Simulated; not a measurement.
# K2Yb2Si2S8, a composed functional: a self-consistent calculation at fixed positions

Program: an electronic-structure code (development build), plane waves with its own PAW datasets. The cell is disordered. It was generated, and needn't be a real material.

## Input

Lengths are in Å, energies in eV and positions fractional. Keys for the starting density, mixing and convergence are left out.

```yaml
crystal:
  lattice:
    - [6.069963, 0.449836, -0.498932]
    - [0.034756, 7.292845, -0.103052]
    - [1.177332, 1.360124, 8.08955]
  atoms:
    - { symbol: K, position: [0.465814, 0.272132, 0.9929] }
    - { symbol: K, position: [0.428819, 0.437593, 0.436317] }
    - { symbol: Yb, position: [0.998962, 0.156936, 0.768817] }
    - { symbol: Yb, position: [0.823903, 0.640902, 0.783488] }
    - { symbol: Si, position: [0.888919, 0.764141, 0.120544] }
    - { symbol: Si, position: [0.127461, 0.807415, 0.488496] }
    - { symbol: S, position: [0.419237, 0.918784, 0.26243] }
    - { symbol: S, position: [0.499921, 0.670289, 0.084523] }
    - { symbol: S, position: [0.805063, 0.10473, 0.449109] }
    - { symbol: S, position: [0.414743, 0.903351, 0.843448] }
    - { symbol: S, position: [0.04028, 0.058197, 0.193059] }
    - { symbol: S, position: [0.425129, 0.007162, 0.54411] }
    - { symbol: S, position: [0.73835, 0.769978, 0.419904] }
    - { symbol: S, position: [0.985589, 0.409696, 0.168828] }
kpoints:
  mp_grid: { grid: [3, 3, 3], shift: [0.0, 0.5, 0.0] }
magnetization:
  spin_polarized: false
scf:
  occupations: { method: fermi_dirac, width: 0.0823 }
  lower_state_search: "off"
hamiltonian:
  pseudopotentials: { kind: paw }
  xc: { exchange: slater, correlation: pbe }
basis:
  ecutwfc: 420
```

## Result

- Free energy: -37921.1362 eV per cell, -2708.6526 eV per atom (its zero depends on the PAW datasets)
- Energy extrapolated to zero smearing: -37920.9930 eV per cell
- Valence electrons: 122
- k-points at the start of the run: 14
- Spin: not polarised

Electrons near each atom are the smooth valence density's integral over a sphere (radii in Å: K 1.40, Yb 1.40, Si 1.40, S 1.32). The spheres may overlap, only waves up to 11 Å⁻¹ are summed, and the values aren't ionic charges.

| Atom | Electrons |
|---|---|
| K 1 | 7.84 |
| K 2 | 7.84 |
| Yb 3 | 21.88 |
| Yb 4 | 21.92 |
| Si 5 | 2.88 |
| Si 6 | 2.92 |
| S 7 | 5.12 |
| S 8 | 5.12 |
| S 9 | 5.07 |
| S 10 | 5.08 |
| S 11 | 5.10 |
| S 12 | 5.18 |
| S 13 | 5.19 |
| S 14 | 5.02 |

Long-wave Fourier components of the smooth valence density, as its integral over the cell times exp(-iG·r), in electrons:

| h k l | d, Å | Re | Im |
|---|---|---|---|
| 0 0 1 | 8.176 | 3.84 | 22.7 |
| 0 1 0 | 7.193 | 7.86 | 1.16 |
| 1 0 0 | 6.076 | 14.2 | 15.7 |
| 0 1 1 | 5.840 | -3.84 | -1.33 |
| 0 1 -1 | 5.047 | -7.83 | -2.42 |
| 1 0 1 | 5.029 | -11.4 | 24.2 |
| 1 1 0 | 4.809 | -10.1 | -22.2 |
| 1 0 -1 | 4.737 | 18.4 | -22.4 |
| 1 -1 0 | 4.490 | 21.5 | -1.91 |
| 1 1 1 | 4.440 | 12.1 | -17.4 |
| 0 0 2 | 4.088 | -22.9 | 14.1 |
| 1 -1 -1 | 4.013 | -4.40 | -16.8 |
| 1 1 -1 | 3.902 | -22.6 | 1.96 |
| 1 -1 1 | 3.863 | 7.04 | 5.98 |

This state isn't known to be the ground state.
